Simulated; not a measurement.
# YbOs2Si2, PBEsol +U with spin-orbit coupling: a self-consistent calculation at fixed positions

Program: an electronic-structure code (development build), plane waves with its own PAW datasets. The cell is strained, with displaced atoms. It was generated, and needn't be a real material.

## Input

Lengths are in Å, energies in eV and positions fractional. Keys for the starting density, mixing and convergence are left out.

```yaml
crystal:
  lattice:
    - [0.01494, 4.154383, 0.052621]
    - [4.113331, 0.01494, -0.03273]
    - [2.102375, 2.023183, -4.945961]
  atoms:
    - { symbol: Yb, position: [0.044037, 0.999819, 0.981436] }
    - { symbol: Os, position: [0.783958, 0.288115, 0.487506] }
    - { symbol: Os, position: [0.252593, 0.692801, 0.499111] }
    - { symbol: Si, position: [0.352643, 0.392213, 0.271235] }
    - { symbol: Si, position: [0.635036, 0.634186, 0.780683] }
kpoints:
  mp_grid: { grid: [5, 5, 4], shift: [0.0, 0.0, 0.0] }
magnetization:
  noncollinear: true
  spin_orbit: true
scf:
  occupations: { method: fermi_dirac }
hamiltonian:
  pseudopotentials: { kind: paw_fr }
  xc: pbesol
  hubbard:
    projectors: all-electron-ortho-atomic
    sites: [{ species: Yb, l: f, u_eff: 1.59 }]
basis:
  ecutwfc: 420
```

## Result

- Free energy: -37495.7534 eV per cell, -7499.1507 eV per atom (its zero depends on the PAW datasets)
- Energy extrapolated to zero smearing: -37495.6686 eV per cell
- Valence electrons: 64
- k-points at the start of the run: 51
- Spin: spinor wavefunctions, with every site's spin moment under 0.01 μB

Electrons near each atom are the smooth valence density's integral over a sphere (radii in Å: Yb 1.40, Os 1.40, Si 1.40). The spheres may overlap, only waves up to 11 Å⁻¹ are summed, and the values aren't ionic charges.

| Atom | Electrons |
|---|---|
| Yb 1 | 22.07 |
| Os 2 | 15.15 |
| Os 3 | 15.24 |
| Si 4 | 4.68 |
| Si 5 | 3.75 |

Eigenvalues of the Hubbard occupation matrices (spin and orbital together):

- Yb 1 4f: 0.94 0.94 0.95 0.95 0.96 0.96 0.97 0.97 1.00 1.00 1.00 1.00 1.00 1.00

Long-wave Fourier components of the smooth valence density, as its integral over the cell times exp(-iG·r), in electrons:

| h k l | d, Å | Re | Im |
|---|---|---|---|
| 0 0 1 | 4.954 | -5.34 | 1.23 |
| 1 0 0 | 3.865 | 17.8 | -5.50 |
| 0 1 1 | 3.820 | 21.8 | 3.46 |
| 1 0 1 | 3.796 | 14.0 | -2.48 |
| 0 1 0 | 3.777 | 9.31 | -0.17 |
| 1 1 1 | 2.933 | 1.38 | -2.84 |
| 1 -1 0 | 2.912 | 0.45 | -1.07 |
| 1 0 -1 | 2.617 | 12.8 | -5.19 |
| 0 1 2 | 2.595 | 11.9 | 2.56 |
| 0 1 -1 | 2.556 | 20.5 | -1.58 |
| 1 0 2 | 2.554 | 15.8 | -0.85 |
| 1 -1 -1 | 2.542 | 27.7 | -8.91 |
| 1 1 0 | 2.531 | 27.6 | -4.68 |
| 1 1 2 | 2.517 | 28.6 | -0.24 |

A later search on this cell and these settings reached a state 1.1 meV per atom lower, so the state above isn't the ground state.
